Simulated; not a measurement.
# CoBa15O16, PBE: a self-consistent calculation at fixed positions

Program: an electronic-structure code (development build), plane waves with its own PAW datasets. The cell is a crystal's, with a point defect. It was generated, and needn't be a real material.

## Input

Lengths are in Å, energies in eV and positions fractional. Keys for the starting density, mixing and convergence are left out.

```yaml
crystal:
  lattice:
    - [-5.50243411, 5.50243411, 5.50243411]
    - [5.50243411, -5.50243411, 5.50243411]
    - [5.50243411, 5.50243411, -5.50243411]
  atoms:
    - { symbol: Co, position: [0.0, 0.0, 0.0], spin: 3.0 }
    - { symbol: Ba, position: [0.0, 0.25, 0.75] }
    - { symbol: Ba, position: [0.0, 0.5, 0.5] }
    - { symbol: Ba, position: [0.0, 0.75, 0.25] }
    - { symbol: Ba, position: [0.25, 0.0, 0.75] }
    - { symbol: Ba, position: [0.25, 0.25, 0.5] }
    - { symbol: Ba, position: [0.25, 0.5, 0.25] }
    - { symbol: Ba, position: [0.25, 0.75, 0.0] }
    - { symbol: Ba, position: [0.5, 0.0, 0.5] }
    - { symbol: Ba, position: [0.5, 0.25, 0.25] }
    - { symbol: Ba, position: [0.5, 0.5, 0.0] }
    - { symbol: Ba, position: [0.5, 0.75, 0.75] }
    - { symbol: Ba, position: [0.75, 0.0, 0.25] }
    - { symbol: Ba, position: [0.75, 0.25, 0.0] }
    - { symbol: Ba, position: [0.75, 0.5, 0.75] }
    - { symbol: Ba, position: [0.75, 0.75, 0.5] }
    - { symbol: O, position: [0.5, 0.5, 0.5] }
    - { symbol: O, position: [0.5, 0.75, 0.25] }
    - { symbol: O, position: [0.5, 0.0, 0.0] }
    - { symbol: O, position: [0.5, 0.25, 0.75] }
    - { symbol: O, position: [0.75, 0.5, 0.25] }
    - { symbol: O, position: [0.75, 0.75, 0.0] }
    - { symbol: O, position: [0.75, 0.0, 0.75] }
    - { symbol: O, position: [0.75, 0.25, 0.5] }
    - { symbol: O, position: [0.0, 0.5, 0.0] }
    - { symbol: O, position: [0.0, 0.75, 0.75] }
    - { symbol: O, position: [0.0, 0.0, 0.5] }
    - { symbol: O, position: [0.0, 0.25, 0.25] }
    - { symbol: O, position: [0.25, 0.5, 0.75] }
    - { symbol: O, position: [0.25, 0.75, 0.5] }
    - { symbol: O, position: [0.25, 0.0, 0.25] }
    - { symbol: O, position: [0.25, 0.25, 0.0] }
kpoints:
  mp_grid: { grid: [3, 3, 3], shift: [0.5, 0.5, 0.5] }
magnetization:
  spin_polarized: true
scf:
  occupations: { method: fermi_dirac }
hamiltonian:
  pseudopotentials: { kind: paw }
  xc: pbe
basis:
  ecutwfc: 420
```

## Result

- Free energy: -103482.7198 eV per cell, -3233.8350 eV per atom (its zero depends on the PAW datasets)
- Energy extrapolated to zero smearing: -103482.6604 eV per cell
- Valence electrons: 263
- k-points at the start of the run: 14 (the crystal's symmetry wasn't imposed)
- Spin: collinear

Electrons near each atom are the smooth valence density's integral over a sphere (radii in Å: Co 1.39, Ba 1.40, O 0.95). The spheres may overlap, only waves up to 11 Å⁻¹ are summed, and the values aren't ionic charges. The spin moments are the program's own, from other spheres that don't overlap.

| Atom | Electrons | Spin moment, μB |
|---|---|---|
| Co 1 | 15.52 | 2.49 |
| Ba 2 | 7.43 | 0.00 |
| Ba 3 | 7.44 | 0.00 |
| Ba 4 | 7.43 | 0.00 |
| Ba 5 | 7.43 | 0.00 |
| Ba 6 | 7.43 | 0.00 |
| Ba 7 | 7.43 | 0.00 |
| Ba 8 | 7.43 | 0.00 |
| Ba 9 | 7.44 | 0.00 |
| Ba 10 | 7.43 | 0.00 |
| Ba 11 | 7.44 | 0.00 |
| Ba 12 | 7.43 | 0.00 |
| Ba 13 | 7.43 | 0.00 |
| Ba 14 | 7.43 | 0.00 |
| Ba 15 | 7.43 | 0.00 |
| Ba 16 | 7.43 | 0.00 |
| O 17 | 5.59 | 0.00 |
| O 18 | 5.59 | 0.00 |
| O 19 | 5.59 | 0.00 |
| O 20 | 5.59 | 0.00 |
| O 21 | 5.59 | 0.00 |
| O 22 | 5.54 | 0.07 |
| O 23 | 5.54 | 0.07 |
| O 24 | 5.59 | 0.00 |
| O 25 | 5.59 | 0.00 |
| O 26 | 5.54 | 0.07 |
| O 27 | 5.59 | 0.00 |
| O 28 | 5.54 | 0.07 |
| O 29 | 5.59 | 0.00 |
| O 30 | 5.59 | 0.00 |
| O 31 | 5.54 | 0.07 |
| O 32 | 5.54 | 0.07 |

Long-wave Fourier components of the smooth valence density, as its integral over the cell times exp(-iG·r), in electrons:

| h k l | d, Å | Re | Im |
|---|---|---|---|
| 0 0 1 | 7.782 | 7.76 | 0.00 |
| 0 1 0 | 7.782 | 7.77 | 0.00 |
| 0 1 -1 | 7.782 | 7.77 | 0.00 |
| 1 0 0 | 7.782 | 7.76 | 0.00 |
| 1 0 -1 | 7.782 | 7.76 | 0.00 |
| 1 -1 0 | 7.782 | 7.77 | 0.00 |
| 1 1 -1 | 5.502 | 8.13 | 0.00 |
| 1 -1 1 | 5.502 | 8.13 | 0.00 |
| 1 -1 -1 | 5.502 | 8.13 | 0.00 |
| 0 1 1 | 4.493 | 8.59 | 0.00 |
| 0 1 -2 | 4.493 | 8.59 | 0.00 |
| 0 2 -1 | 4.493 | 8.60 | 0.00 |
| 1 0 1 | 4.493 | 8.59 | 0.00 |
| 1 0 -2 | 4.493 | 8.59 | 0.00 |

This state isn't known to be the ground state.
